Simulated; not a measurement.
# CaB5, a composed functional: a self-consistent calculation at fixed positions

Program: an electronic-structure code (development build), plane waves with its own PAW datasets. The cell is a crystal's, with a point defect. It was generated, and needn't be a real material.

## Input

Lengths are in Å, energies in eV and positions fractional. Keys for the starting density, mixing and convergence are left out.

```yaml
crystal:
  lattice:
    - [3.967151, 0.148323, 0.128145]
    - [0.148323, 4.037947, -0.006436]
    - [0.128145, -0.006436, 4.170086]
  atoms:
    - { symbol: Ca, position: [0.50792, 0.504781, 0.49635] }
    - { symbol: B, position: [0.005576, 0.998524, 0.290639] }
    - { symbol: B, position: [0.005145, 0.998987, 0.719289] }
    - { symbol: B, position: [0.707077, 0.996599, 0.999112] }
    - { symbol: B, position: [0.005136, 0.2978, 0.996778] }
    - { symbol: B, position: [0.996293, 0.70673, 0.000196] }
kpoints:
  mp_grid: { grid: [3, 3, 3], shift: [0, 0, 0] }
magnetization:
  spin_polarized: false
scf:
  occupations: { method: cold, width: 0.1247 }
hamiltonian:
  pseudopotentials: { kind: paw }
  xc:
    exchange: pbe
    correlation: pbe
    exx: { coeff: 0.124, omega: 0.215 }
basis:
  ecutwfc: 420
```

## Result

The hybrid ran on the mesh above. Its free energy and density were then corrected to a 5×5×4 mesh, by adding the change that a PBE run showed between the two meshes.

- Free energy: -2595.5588 eV per cell, -432.5931 eV per atom (its zero depends on the PAW datasets)
- Valence electrons: 25
- k-points at the start of the run: 14
- Spin: not polarised

Electrons near each atom are the smooth valence density's integral over a sphere (radii in Å: Ca 1.40, B 1.15). The spheres may overlap, only waves up to 11 Å⁻¹ are summed, and the values aren't ionic charges.

| Atom | Electrons |
|---|---|
| Ca 1 | 8.42 |
| B 2 | 3.30 |
| B 3 | 3.53 |
| B 4 | 3.39 |
| B 5 | 3.44 |
| B 6 | 3.67 |

Long-wave Fourier components of the smooth valence density, as its integral over the cell times exp(-iG·r), in electrons:

| h k l | d, Å | Re | Im |
|---|---|---|---|
| 0 0 1 | 4.164 | -1.88 | -0.08 |
| 0 1 0 | 4.029 | -2.14 | 0.30 |
| 1 0 0 | 3.953 | 0.60 | 2.06 |
| 1 0 1 | 2.962 | 7.41 | 1.30 |
| 1 1 0 | 2.933 | 6.99 | 0.85 |
| 0 1 -1 | 2.905 | 5.21 | -0.27 |
| 0 1 1 | 2.886 | 5.28 | 0.10 |
| 1 0 -1 | 2.780 | 6.93 | 0.78 |
| 1 -1 0 | 2.723 | 6.66 | 0.94 |
| 1 1 1 | 2.447 | -5.95 | 1.21 |
| 1 1 -1 | 2.352 | -5.57 | 1.26 |
| 1 -1 1 | 2.331 | -5.38 | 0.79 |
| 1 -1 -1 | 2.230 | -4.89 | 0.79 |
| 0 0 2 | 2.082 | 4.42 | 0.28 |

This state isn't known to be the ground state.
